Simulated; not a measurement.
# Sb2K2Mn2, r2SCAN: a self-consistent calculation at fixed positions

Program: an electronic-structure code (development build), plane waves with its own PAW datasets. The cell is a known structure type with other elements put in, at an estimated volume. It was generated, and needn't be a real material.

## Input

Lengths are in Å, energies in eV and positions fractional. Keys for the starting density, mixing and convergence are left out.

```yaml
crystal:
  lattice:
    - [4.666292, 0.0, 0.0]
    - [0.0, 4.666292, 0.0]
    - [0.0, 0.0, 8.345277]
  atoms:
    - { symbol: Sb, position: [0.0, 0.5, 0.178] }
    - { symbol: Sb, position: [0.5, 0.0, 0.822] }
    - { symbol: K, position: [0.0, 0.5, 0.646] }
    - { symbol: K, position: [0.5, 0.0, 0.354] }
    - { symbol: Mn, position: [0.0, 0.0, 0.0] }
    - { symbol: Mn, position: [0.5, 0.5, 0.0] }
kpoints:
  mp_grid: { grid: [4, 4, 2], shift: [0.0, 0.0, 0.0] }
magnetization:
  spin_polarized: false
scf:
  occupations: { method: fermi_dirac }
  lower_state_search: "off"
hamiltonian:
  pseudopotentials: { kind: paw }
  xc: r2scan
basis:
  ecutwfc: 500
```

## Result

- Free energy: -23888.7624 eV per cell, -3981.4604 eV per atom (its zero depends on the PAW datasets)
- Energy extrapolated to zero smearing: -23888.5923 eV per cell
- Valence electrons: 78
- k-points at the start of the run: 12
- Spin: not polarised

Electrons near each atom are the smooth valence density's integral over a sphere (radii in Å: Sb 1.40, K 1.40, Mn 1.40). The spheres may overlap, only waves up to 11 Å⁻¹ are summed, and the values aren't ionic charges.

| Atom | Electrons |
|---|---|
| Sb 1 | 13.16 |
| Sb 2 | 13.16 |
| K 3 | 7.84 |
| K 4 | 7.84 |
| Mn 5 | 14.12 |
| Mn 6 | 14.12 |

Long-wave Fourier components of the smooth valence density, as its integral over the cell times exp(-iG·r), in electrons:

| h k l | d, Å | Re | Im |
|---|---|---|---|
| 0 0 1 | 8.345 | 30.8 | 0.00 |
| 0 0 2 | 4.173 | 7.01 | 0.00 |
| 0 1 1 | 4.073 | 0.00 | 9.90 |
| 0 1 -1 | 4.073 | 0.00 | -9.90 |
| 1 0 1 | 4.073 | 0.00 | -9.90 |
| 1 0 -1 | 4.073 | 0.00 | 9.90 |
| 1 1 0 | 3.300 | -8.22 | 0.00 |
| 1 -1 0 | 3.300 | -8.22 | 0.00 |
| 0 1 2 | 3.110 | 0.00 | 24.3 |
| 0 1 -2 | 3.110 | 0.00 | -24.3 |
| 1 0 2 | 3.110 | 0.00 | -24.3 |
| 1 0 -2 | 3.110 | 0.00 | 24.3 |
| 1 1 1 | 3.068 | 19.5 | 0.00 |
| 1 1 -1 | 3.068 | 19.5 | 0.00 |

This state isn't known to be the ground state.
